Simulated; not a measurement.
# RuCuO2, PBE +U with spin-orbit coupling: a self-consistent calculation at fixed positions

Program: an electronic-structure code (development build), plane waves with its own PAW datasets. The cell is a known structure type with other elements put in, then strained and with its atoms displaced. It was generated, and needn't be a real material.

## Input

Lengths are in Å, energies in eV and positions fractional. Keys for the starting density, mixing and convergence are left out.

```yaml
crystal:
  lattice:
    - [3.097478, 0.026626, -0.047648]
    - [-1.52568, 2.642619, 0.023275]
    - [-0.104032, -1.771797, 5.626162]
  atoms:
    - { symbol: Ru, position: [0.558005, 0.008056, 0.487834], spin: 2, spin_axis: [-0.01763, -0.30033, 0.95367] }
    - { symbol: Cu, position: [0.03948, 0.055155, 0.984494], spin: 1, spin_axis: [-0.01763, -0.30033, 0.95367] }
    - { symbol: O, position: [0.102481, 0.180419, 0.325601] }
    - { symbol: O, position: [0.936336, 0.764228, 0.667709] }
kpoints:
  mp_grid: { grid: [7, 7, 3], shift: [0.0, 0.0, 0.5] }
magnetization:
  noncollinear: true
  spin_orbit: true
scf:
  occupations: { method: gaussian, width: 0.0235 }
hamiltonian:
  pseudopotentials: { kind: paw_fr }
  xc: pbe
  hubbard:
    projectors: all-electron-ortho-atomic
    sites: [{ species: Cu, l: d, u: 5.67, j: 0.86 }]
basis:
  ecutwfc: 420
```

## Result

- Free energy: -13636.8009 eV per cell, -3409.2002 eV per atom (its zero depends on the PAW datasets)
- Energy extrapolated to zero smearing: -13636.8006 eV per cell
- Valence electrons: 47
- k-points at the start of the run: 147
- Spin: spinor wavefunctions
- Total spin moment of the cell: about (-0.5, 0.5, 0.6) μB

Electrons near each atom are the smooth valence density's integral over a sphere (radii in Å: Ru 1.40, Cu 1.40, O 0.95). The spheres may overlap, only waves up to 11 Å⁻¹ are summed, and the values aren't ionic charges. The spin moments are the program's own, under a smooth weight round each atom that overlaps its neighbours', so an atom can show some of a neighbour's spin and they needn't add up to the total.

| Atom | Electrons | Spin moment (x, y, z), μB |
|---|---|---|
| Ru 1 | 15.77 | -0.38, 0.38, 0.43 |
| Cu 2 | 18.92 | -0.02, 0.02, 0.02 |
| O 3 | 5.79 | -0.11, 0.10, 0.12 |
| O 4 | 5.78 | -0.09, 0.09, 0.10 |

Eigenvalues of the Hubbard occupation matrices (spin and orbital together):

- Cu 2 3d: 0.90 0.90 0.99 0.99 0.99 0.99 1.00 1.00 1.00 1.00

Long-wave Fourier components of the smooth valence density, as its integral over the cell times exp(-iG·r), in electrons:

| h k l | d, Å | Re | Im |
|---|---|---|---|
| 0 0 1 | 5.624 | -1.43 | 0.56 |
| 0 0 2 | 2.812 | 18.1 | 3.93 |
| 1 0 0 | 2.650 | 12.3 | -1.17 |
| 1 -1 0 | 2.633 | 11.0 | 2.28 |
| 0 1 -1 | 2.623 | 9.70 | -3.89 |
| 1 0 -1 | 2.588 | 20.5 | -8.15 |
| 0 1 0 | 2.533 | 22.7 | -4.57 |
| 1 -1 1 | 2.513 | 23.0 | 0.10 |
| 1 -1 -1 | 2.274 | 12.7 | -0.60 |
| 0 1 -2 | 2.247 | 11.0 | -8.70 |
| 1 0 1 | 2.244 | 13.1 | -3.27 |
| 1 0 -2 | 2.134 | -0.42 | -1.04 |
| 0 1 1 | 2.087 | -0.81 | -4.27 |
| 1 -1 2 | 2.060 | -0.67 | 5.89 |

This state isn't known to be the ground state.
